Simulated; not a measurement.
# Ru2As4, PBE: a self-consistent calculation at fixed positions

Program: an electronic-structure code (development build), plane waves with its own PAW datasets. The cell is strained, with displaced atoms. It was generated, and needn't be a real material.

## Input

Lengths are in Å, energies in eV and positions fractional. Keys for the starting density, mixing and convergence are left out.

```yaml
crystal:
  lattice:
    - [5.538045, 0.090433, -0.008606]
    - [0.103021, 6.201071, 0.104372]
    - [-0.004706, 0.050107, 2.866652]
  atoms:
    - { symbol: Ru, position: [0.993504, 0.003673, 0.002987] }
    - { symbol: Ru, position: [0.48564, 0.497014, 0.496359] }
    - { symbol: As, position: [0.18001, 0.356207, 0.958688] }
    - { symbol: As, position: [0.836876, 0.624812, 0.025312] }
    - { symbol: As, position: [0.686692, 0.124729, 0.475957] }
    - { symbol: As, position: [0.338114, 0.867776, 0.512213] }
kpoints:
  mp_grid: { grid: [3, 3, 6], shift: [0.0, 0.0, 0.0] }
magnetization:
  spin_polarized: false
scf:
  occupations: { method: fermi_dirac }
  lower_state_search: "off"
hamiltonian:
  pseudopotentials: { kind: paw }
  xc: pbe
basis:
  ecutwfc: 420
```

## Result

- Free energy: -31183.5530 eV per cell, -5197.2588 eV per atom (its zero depends on the PAW datasets)
- Energy extrapolated to zero smearing: -31183.5448 eV per cell
- Valence electrons: 92
- k-points at the start of the run: 28
- Spin: not polarised

Electrons near each atom are the smooth valence density's integral over a sphere (radii in Å: Ru 1.40, As 1.40). The spheres may overlap, only waves up to 11 Å⁻¹ are summed, and the values aren't ionic charges.

| Atom | Electrons |
|---|---|
| Ru 1 | 15.62 |
| Ru 2 | 15.51 |
| As 3 | 14.40 |
| As 4 | 14.17 |
| As 5 | 14.46 |
| As 6 | 14.27 |

Long-wave Fourier components of the smooth valence density, as its integral over the cell times exp(-iG·r), in electrons:

| h k l | d, Å | Re | Im |
|---|---|---|---|
| 0 1 0 | 6.196 | 0.74 | -1.22 |
| 1 0 0 | 5.536 | 0.45 | -0.40 |
| 1 1 0 | 4.197 | 8.95 | 1.01 |
| 1 -1 0 | 4.062 | 9.55 | 3.04 |
| 0 2 0 | 3.098 | 16.5 | -0.44 |
| 0 0 1 | 2.865 | -0.31 | -0.15 |
| 2 0 0 | 2.768 | -3.62 | 5.18 |
| 1 2 0 | 2.742 | 32.4 | -0.71 |
| 1 -2 0 | 2.666 | -32.7 | 5.25 |
| 0 1 1 | 2.635 | -6.10 | -1.87 |
| 0 1 -1 | 2.567 | -8.84 | -0.06 |
| 2 1 0 | 2.559 | -21.9 | 1.40 |
| 1 0 -1 | 2.549 | 27.7 | -0.17 |
| 1 0 1 | 2.541 | 37.8 | 0.69 |

This state isn't known to be the ground state.
